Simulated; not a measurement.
# TbGe6Cr6, PBE: a self-consistent calculation at fixed positions

Program: an electronic-structure code (development build), plane waves with its own PAW datasets. The cell is a known structure type with other elements put in, then strained and with its atoms displaced. It was generated, and needn't be a real material.

## Input

Lengths are in Å, energies in eV and positions fractional. Keys for the starting density, mixing and convergence are left out.

```yaml
crystal:
  lattice:
    - [2.64152, 4.383671, -0.027083]
    - [-2.682578, 4.407376, -0.015722]
    - [-0.01823, -0.039655, 7.974793]
  atoms:
    - { symbol: Tb, position: [0.908683, 0.072557, 0.979617] }
    - { symbol: Ge, position: [0.358226, 0.304358, 0.515731] }
    - { symbol: Ge, position: [0.672517, 0.686563, 0.493256] }
    - { symbol: Ge, position: [0.275824, 0.334508, 0.002741] }
    - { symbol: Ge, position: [0.651299, 0.674244, 0.969934] }
    - { symbol: Ge, position: [0.982397, 0.060839, 0.37969] }
    - { symbol: Ge, position: [0.986321, 0.987049, 0.678058] }
    - { symbol: Cr, position: [0.46671, 0.505086, 0.280938] }
    - { symbol: Cr, position: [0.511951, 0.96609, 0.244834] }
    - { symbol: Cr, position: [0.01411, 0.504998, 0.243754] }
    - { symbol: Cr, position: [0.036098, 0.452698, 0.734953] }
    - { symbol: Cr, position: [0.516844, 0.980383, 0.717612] }
    - { symbol: Cr, position: [0.482362, 0.508408, 0.727805] }
kpoints:
  mp_grid: { grid: [4, 4, 3], shift: [0.5, 0.0, 0.0] }
magnetization:
  spin_polarized: false
scf:
  occupations: { method: fermi_dirac }
  lower_state_search: "off"
hamiltonian:
  pseudopotentials: { kind: paw }
  xc: pbe
basis:
  ecutwfc: 420
```

## Result

- Free energy: -55972.8921 eV per cell, -4305.6071 eV per atom (its zero depends on the PAW datasets)
- Energy extrapolated to zero smearing: -55972.3629 eV per cell
- Valence electrons: 187
- k-points at the start of the run: 24
- Spin: not polarised

Electrons near each atom are the smooth valence density's integral over a sphere (radii in Å: Tb 1.40, Ge 1.40, Cr 1.40). The spheres may overlap, only waves up to 11 Å⁻¹ are summed, and the values aren't ionic charges.

| Atom | Electrons |
|---|---|
| Tb 1 | 17.17 |
| Ge 2 | 13.74 |
| Ge 3 | 13.58 |
| Ge 4 | 13.36 |
| Ge 5 | 13.31 |
| Ge 6 | 13.05 |
| Ge 7 | 13.45 |
| Cr 8 | 13.72 |
| Cr 9 | 13.64 |
| Cr 10 | 13.74 |
| Cr 11 | 13.98 |
| Cr 12 | 14.14 |
| Cr 13 | 13.95 |

Long-wave Fourier components of the smooth valence density, as its integral over the cell times exp(-iG·r), in electrons:

| h k l | d, Å | Re | Im |
|---|---|---|---|
| 0 0 1 | 7.974 | -5.43 | 7.84 |
| 0 1 0 | 4.572 | -6.82 | -8.14 |
| 1 0 0 | 4.535 | -8.81 | 4.39 |
| 1 1 0 | 4.395 | -13.2 | 0.10 |
| 0 0 2 | 3.987 | -13.0 | 1.50 |
| 0 1 -1 | 3.969 | -1.09 | -7.14 |
| 0 1 1 | 3.964 | 0.81 | 0.58 |
| 1 0 -1 | 3.958 | 9.19 | 1.67 |
| 1 0 1 | 3.927 | 6.19 | 5.47 |
| 1 1 -1 | 3.865 | 0.49 | -4.33 |
| 1 1 1 | 3.833 | -1.90 | 2.67 |
| 1 0 -2 | 3.008 | 11.0 | 4.48 |
| 0 1 -2 | 3.007 | 7.32 | -7.47 |
| 0 1 2 | 3.003 | 6.56 | -7.47 |

This state isn't known to be the ground state.
